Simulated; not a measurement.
# Sr2Br4Cs2, a composed functional: a self-consistent calculation at fixed positions

Program: an electronic-structure code (development build), plane waves with its own PAW datasets. The cell is a known structure type with other elements put in, then strained and with its atoms displaced. It was generated, and needn't be a real material.

## Input

Lengths are in Å, energies in eV and positions fractional. Keys for the starting density, mixing and convergence are left out.

```yaml
crystal:
  lattice:
    - [0.019424, 4.640483, 0.030855]
    - [8.009492, -2.286592, 0.035458]
    - [-0.051518, -0.054116, -8.37042]
  atoms:
    - { symbol: Sr, position: [0.107161, 0.206323, 0.249292] }
    - { symbol: Sr, position: [0.893313, 0.792471, 0.754104] }
    - { symbol: Br, position: [0.007055, 0.998858, 0.999178] }
    - { symbol: Br, position: [0.006609, 0.000378, 0.499798] }
    - { symbol: Br, position: [0.305287, 0.607376, 0.75266] }
    - { symbol: Br, position: [0.692243, 0.392867, 0.254637] }
    - { symbol: Cs, position: [0.632172, 0.259911, 0.749693] }
    - { symbol: Cs, position: [0.389068, 0.749658, 0.253995] }
kpoints:
  mp_grid: { grid: [4, 3, 2], shift: [0.0, 0.0, 0.5] }
magnetization:
  spin_polarized: false
scf:
  occupations: { method: cold, width: 0.055 }
  lower_state_search: "off"
hamiltonian:
  pseudopotentials: { kind: paw }
  xc: { exchange: b88, correlation: vwn5 }
basis:
  ecutwfc: 420
```

## Result

- Free energy: -30067.1338 eV per cell, -3758.3917 eV per atom (its zero depends on the PAW datasets)
- Energy extrapolated to zero smearing: -30067.1331 eV per cell
- Valence electrons: 66
- k-points at the start of the run: 12
- Spin: not polarised

Electrons near each atom are the smooth valence density's integral over a sphere (radii in Å: Sr 1.40, Br 1.40, Cs 1.40). The spheres may overlap, only waves up to 11 Å⁻¹ are summed, and the values aren't ionic charges.

| Atom | Electrons |
|---|---|
| Sr 1 | 8.25 |
| Sr 2 | 8.26 |
| Br 3 | 6.28 |
| Br 4 | 6.26 |
| Br 5 | 6.22 |
| Br 6 | 6.21 |
| Cs 7 | 6.71 |
| Cs 8 | 6.71 |

Long-wave Fourier components of the smooth valence density, as its integral over the cell times exp(-iG·r), in electrons:

| h k l | d, Å | Re | Im |
|---|---|---|---|
| 0 0 1 | 8.369 | -0.01 | 0.02 |
| 0 1 0 | 8.018 | 6.88 | 0.07 |
| 0 1 -1 | 5.826 | 9.17 | 0.64 |
| 0 1 1 | 5.754 | -8.94 | -0.19 |
| 1 0 0 | 4.467 | 9.00 | 0.06 |
| 1 -1 0 | 4.447 | 10.2 | -0.27 |
| 0 0 2 | 4.185 | -22.5 | 0.98 |
| 0 2 0 | 4.009 | -9.23 | 0.51 |
| 1 0 -1 | 3.967 | 6.08 | -0.57 |
| 1 -1 -1 | 3.942 | -5.51 | 0.32 |
| 1 0 1 | 3.915 | -5.48 | 0.47 |
| 1 -1 1 | 3.913 | 5.97 | -0.36 |
| 0 1 -2 | 3.729 | 12.0 | 0.17 |
| 0 1 2 | 3.691 | 10.9 | -0.16 |

This state isn't known to be the ground state.
